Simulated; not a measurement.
# Ga4Rh, B3LYP5: a self-consistent calculation at fixed positions

Program: an electronic-structure code (development build), plane waves with its own PAW datasets. The system is an isolated atom, molecule or cluster in a periodic box.

## Input

Lengths are in Å, energies in eV and positions fractional. Keys for the starting density, mixing and convergence are left out.

```yaml
crystal:
  lattice:
    - [14.514823, 0.0, 0.0]
    - [0.0, 14.514823, 0.0]
    - [0.0, 0.0, 14.514823]
  atoms:
    - { symbol: Ga, position: [0.580050192, 0.361599446, 0.546468682] }
    - { symbol: Ga, position: [0.580050192, 0.638400554, 0.546468682] }
    - { symbol: Rh, position: [0.5, 0.5, 0.5], spin: 1 }
    - { symbol: Ga, position: [0.66187447, 0.5, 0.461057935] }
    - { symbol: Ga, position: [0.445522599, 0.5, 0.341548339] }
kpoints:
  mp_grid: { grid: [1, 1, 1], shift: [0, 0, 0] }
magnetization:
  spin_polarized: true
scf:
  occupations: { method: fermi_dirac }
hamiltonian:
  pseudopotentials: { kind: paw }
  xc: b3lyp5
total_charge: 1
basis:
  ecutwfc: 420
```

## Result

- Free energy: -21555.6798 eV per cell, -4311.1360 eV per atom (its zero depends on the PAW datasets)
- Valence electrons: 68
- k-points at the start of the run: 1
- Spin: collinear, with every site's spin moment under 0.01 μB

Electrons near each atom are the smooth valence density's integral over a sphere (radii in Å: Ga 1.40, Rh 1.40). The spheres may overlap, only waves up to 11 Å⁻¹ are summed, and the values aren't ionic charges.

| Atom | Electrons |
|---|---|
| Ga 1 | 11.71 |
| Ga 2 | 11.71 |
| Rh 3 | 16.40 |
| Ga 4 | 11.85 |
| Ga 5 | 11.61 |

Long-wave Fourier components of the smooth valence density, as its integral over the cell times exp(-iG·r), in electrons:

| h k l | d, Å | Re | Im |
|---|---|---|---|
| 0 0 1 | 14.515 | -59.6 | -6.29 |
| 0 1 0 | 14.515 | -57.8 | 0.00 |
| 1 0 0 | 14.515 | -56.9 | 18.6 |
| 0 1 1 | 10.264 | 50.2 | 8.71 |
| 0 1 -1 | 10.264 | 50.2 | -8.71 |
| 1 0 1 | 10.264 | 45.2 | -14.3 |
| 1 0 -1 | 10.264 | 53.8 | -24.4 |
| 1 1 0 | 10.264 | 48.2 | -14.1 |
| 1 -1 0 | 10.264 | 48.2 | -14.1 |
| 1 1 1 | 8.380 | -38.4 | 7.91 |
| 1 1 -1 | 8.380 | -44.5 | 22.2 |
| 1 -1 1 | 8.380 | -38.4 | 7.91 |
| 1 -1 -1 | 8.380 | -44.5 | 22.2 |
| 0 0 2 | 7.257 | 41.2 | 3.33 |

This state isn't known to be the ground state.
